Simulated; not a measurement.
# SeO, revPBE: a self-consistent calculation at fixed positions

Program: an electronic-structure code (development build), plane waves with its own PAW datasets. The system is an isolated atom, molecule or cluster in a periodic box.

## Input

Lengths are in Å, energies in eV and positions fractional. Keys for the starting density, mixing and convergence are left out.

```yaml
crystal:
  lattice:
    - [10.748383, 0.0, 0.0]
    - [0.0, 10.810621, 0.0]
    - [0.0, 0.0, 11.592377]
  atoms:
    - { symbol: Se, position: [0.533612109, 0.462949643, 0.432474168], spin: 1.0 }
    - { symbol: O, position: [0.466387891, 0.537050357, 0.567525832], spin: 1.0 }
kpoints:
  mp_grid: { grid: [1, 1, 1], shift: [0.0, 0.0, 0.0] }
magnetization:
  spin_polarized: true
scf:
  occupations: { method: gaussian, width: 0.128 }
hamiltonian:
  pseudopotentials: { kind: paw }
  xc: revpbe
basis:
  ecutwfc: 420
```

## Result

- Free energy: -6038.8918 eV per cell, -3019.4459 eV per atom (its zero depends on the PAW datasets)
- Energy extrapolated to zero smearing: -6038.8918 eV per cell
- Valence electrons: 22
- k-points at the start of the run: 1
- Spin: collinear
- Total spin moment of the cell: about 2.0 μB

Electrons near each atom are the smooth valence density's integral over a sphere (radii in Å: Se 1.40, O 0.95). The spheres may overlap, only waves up to 11 Å⁻¹ are summed, and the values aren't ionic charges. The spin moments are the program's own, from other spheres that don't overlap.

| Atom | Electrons | Spin moment, μB |
|---|---|---|
| Se 1 | 14.75 | 0.32 |
| O 2 | 5.32 | 0.71 |

Long-wave Fourier components of the smooth valence density, as its integral over the cell times exp(-iG·r), in electrons:

| h k l | d, Å | Re | Im |
|---|---|---|---|
| 0 0 1 | 11.592 | -19.5 | -3.78 |
| 0 1 0 | 10.811 | -20.7 | -2.10 |
| 1 0 0 | 10.748 | -20.8 | 1.91 |
| 0 1 1 | 7.906 | 16.4 | 5.41 |
| 0 1 -1 | 7.906 | 20.3 | -1.68 |
| 1 0 1 | 7.882 | 20.2 | 1.86 |
| 1 0 -1 | 7.882 | 16.6 | -5.25 |
| 1 1 0 | 7.622 | 20.5 | 0.19 |
| 1 -1 0 | 7.622 | 18.6 | -3.77 |
| 1 1 1 | 6.369 | -18.0 | -3.67 |
| 1 1 -1 | 6.369 | -18.4 | 3.33 |
| 1 -1 1 | 6.369 | -19.9 | 0.17 |
| 1 -1 -1 | 6.369 | -12.9 | 6.54 |
| 0 0 2 | 5.796 | 13.0 | 6.29 |

This state isn't known to be the ground state.
